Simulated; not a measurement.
# Be16O16, r2SCAN +U: a self-consistent calculation at fixed positions

Program: an electronic-structure code (development build), plane waves with its own PAW datasets. The cell is a crystal's, with a point defect. It was generated, and needn't be a real material.

## Input

Lengths are in Å, energies in eV and positions fractional. Keys for the starting density, mixing and convergence are left out.

```yaml
crystal:
  lattice:
    - [5.3791034, 0.0, 0.0]
    - [-2.6895517, 4.65844019, 0.0]
    - [0.0, 0.0, 8.68725199]
  atoms:
    - { symbol: Be, position: [0.166666667, 0.833333333, 0.0] }
    - { symbol: Be, position: [0.166666667, 0.833333333, 0.5] }
    - { symbol: Be, position: [0.186817934, 0.343408967, 0.003657455] }
    - { symbol: Be, position: [0.166666667, 0.333333333, 0.5] }
    - { symbol: Be, position: [0.656591033, 0.813182066, 0.003657455] }
    - { symbol: Be, position: [0.666666667, 0.833333333, 0.5] }
    - { symbol: Be, position: [0.656591033, 0.343408967, 0.003657455] }
    - { symbol: Be, position: [0.666666667, 0.333333333, 0.5] }
    - { symbol: Be, position: [0.333333333, 0.666666667, 0.25] }
    - { symbol: Be, position: [0.333333333, 0.666666667, 0.75] }
    - { symbol: Be, position: [0.333333333, 0.166666667, 0.25] }
    - { symbol: Be, position: [0.333333333, 0.166666667, 0.75] }
    - { symbol: Be, position: [0.833333333, 0.666666667, 0.25] }
    - { symbol: Be, position: [0.833333333, 0.666666667, 0.75] }
    - { symbol: Be, position: [0.833333333, 0.166666667, 0.25] }
    - { symbol: Be, position: [0.833333333, 0.166666667, 0.738591924] }
    - { symbol: O, position: [0.166666667, 0.833333333, 0.1895] }
    - { symbol: O, position: [0.166666667, 0.833333333, 0.6895] }
    - { symbol: O, position: [0.166666667, 0.333333333, 0.1895] }
    - { symbol: O, position: [0.166666667, 0.333333333, 0.6895] }
    - { symbol: O, position: [0.666666667, 0.833333333, 0.1895] }
    - { symbol: O, position: [0.666666667, 0.833333333, 0.6895] }
    - { symbol: O, position: [0.666666667, 0.333333333, 0.1895] }
    - { symbol: O, position: [0.666666667, 0.333333333, 0.6895] }
    - { symbol: O, position: [0.333333333, 0.666666667, 0.4395] }
    - { symbol: O, position: [0.333333333, 0.666666667, 0.9395] }
    - { symbol: O, position: [0.333333333, 0.166666667, 0.4395] }
    - { symbol: O, position: [0.333333333, 0.166666667, 0.9395] }
    - { symbol: O, position: [0.833333333, 0.666666667, 0.4395] }
    - { symbol: O, position: [0.833333333, 0.666666667, 0.9395] }
    - { symbol: O, position: [0.833333333, 0.166666667, 0.4395] }
    - { symbol: O, position: [0.833333333, 0.166666667, 0.9395], spin: 1.0 }
kpoints:
  mp_grid: { grid: [4, 4, 2], shift: [0.0, 0.0, 0.5] }
magnetization:
  spin_polarized: true
scf:
  occupations: { method: fermi_dirac }
hamiltonian:
  pseudopotentials: { kind: paw }
  xc: r2scan
  hubbard:
    projectors: all-electron-ortho-atomic
    sites: [{ species: O, l: p, u_eff: 5.53 }]
basis:
  ecutwfc: 500
total_charge: 1
```

## Result

- Free energy: -10632.0991 eV per cell, -332.2531 eV per atom (its zero depends on the PAW datasets)
- Energy extrapolated to zero smearing: -10632.0987 eV per cell
- Valence electrons: 127
- k-points at the start of the run: 5
- Spin: collinear
- Total spin moment of the cell: about 1.0 μB

Electrons near each atom are the smooth valence density's integral over a sphere (radii in Å: Be 1.31, O 0.95). The spheres may overlap, only waves up to 11 Å⁻¹ are summed, and the values aren't ionic charges. The spin moments are the program's own, from other spheres that don't overlap.

| Atom | Electrons | Spin moment, μB |
|---|---|---|
| Be 1 | 4.47 | 0.00 |
| Be 2 | 4.47 | 0.00 |
| Be 3 | 4.50 | 0.00 |
| Be 4 | 4.47 | 0.00 |
| Be 5 | 4.50 | 0.00 |
| Be 6 | 4.47 | 0.00 |
| Be 7 | 4.50 | 0.00 |
| Be 8 | 4.47 | 0.00 |
| Be 9 | 4.47 | 0.00 |
| Be 10 | 4.47 | 0.00 |
| Be 11 | 4.47 | 0.00 |
| Be 12 | 4.47 | 0.00 |
| Be 13 | 4.47 | 0.00 |
| Be 14 | 4.47 | 0.00 |
| Be 15 | 4.46 | 0.00 |
| Be 16 | 4.37 | 0.01 |
| O 17 | 6.03 | 0.00 |
| O 18 | 6.03 | 0.00 |
| O 19 | 6.03 | 0.02 |
| O 20 | 6.03 | 0.03 |
| O 21 | 6.03 | 0.02 |
| O 22 | 6.03 | 0.03 |
| O 23 | 6.03 | 0.02 |
| O 24 | 6.03 | 0.03 |
| O 25 | 6.02 | 0.01 |
| O 26 | 6.04 | 0.00 |
| O 27 | 6.02 | 0.01 |
| O 28 | 6.04 | 0.00 |
| O 29 | 6.02 | 0.01 |
| O 30 | 6.04 | 0.00 |
| O 31 | 6.03 | 0.00 |
| O 32 | 5.65 | 0.65 |

Long-wave Fourier components of the smooth valence density, as its integral over the cell times exp(-iG·r), in electrons:

| h k l | d, Å | Re | Im |
|---|---|---|---|
| 0 0 1 | 8.687 | -0.36 | -0.21 |
| 0 1 0 | 4.658 | -0.35 | 0.45 |
| 1 0 0 | 4.658 | -0.35 | -0.45 |
| 1 -1 0 | 4.658 | 0.35 | -0.45 |
| 0 0 2 | 4.344 | -0.12 | -0.40 |
| 0 1 1 | 4.105 | -0.48 | 0.35 |
| 0 1 -1 | 4.105 | -0.25 | 0.46 |
| 1 0 1 | 4.105 | -0.25 | -0.46 |
| 1 0 -1 | 4.105 | -0.48 | -0.35 |
| 1 -1 1 | 4.105 | 0.48 | -0.35 |
| 1 -1 -1 | 4.105 | 0.25 | -0.46 |
| 0 1 2 | 3.177 | -0.45 | 0.04 |
| 0 1 -2 | 3.177 | -0.01 | 0.34 |
| 1 0 2 | 3.177 | -0.01 | -0.34 |

This state isn't known to be the ground state.
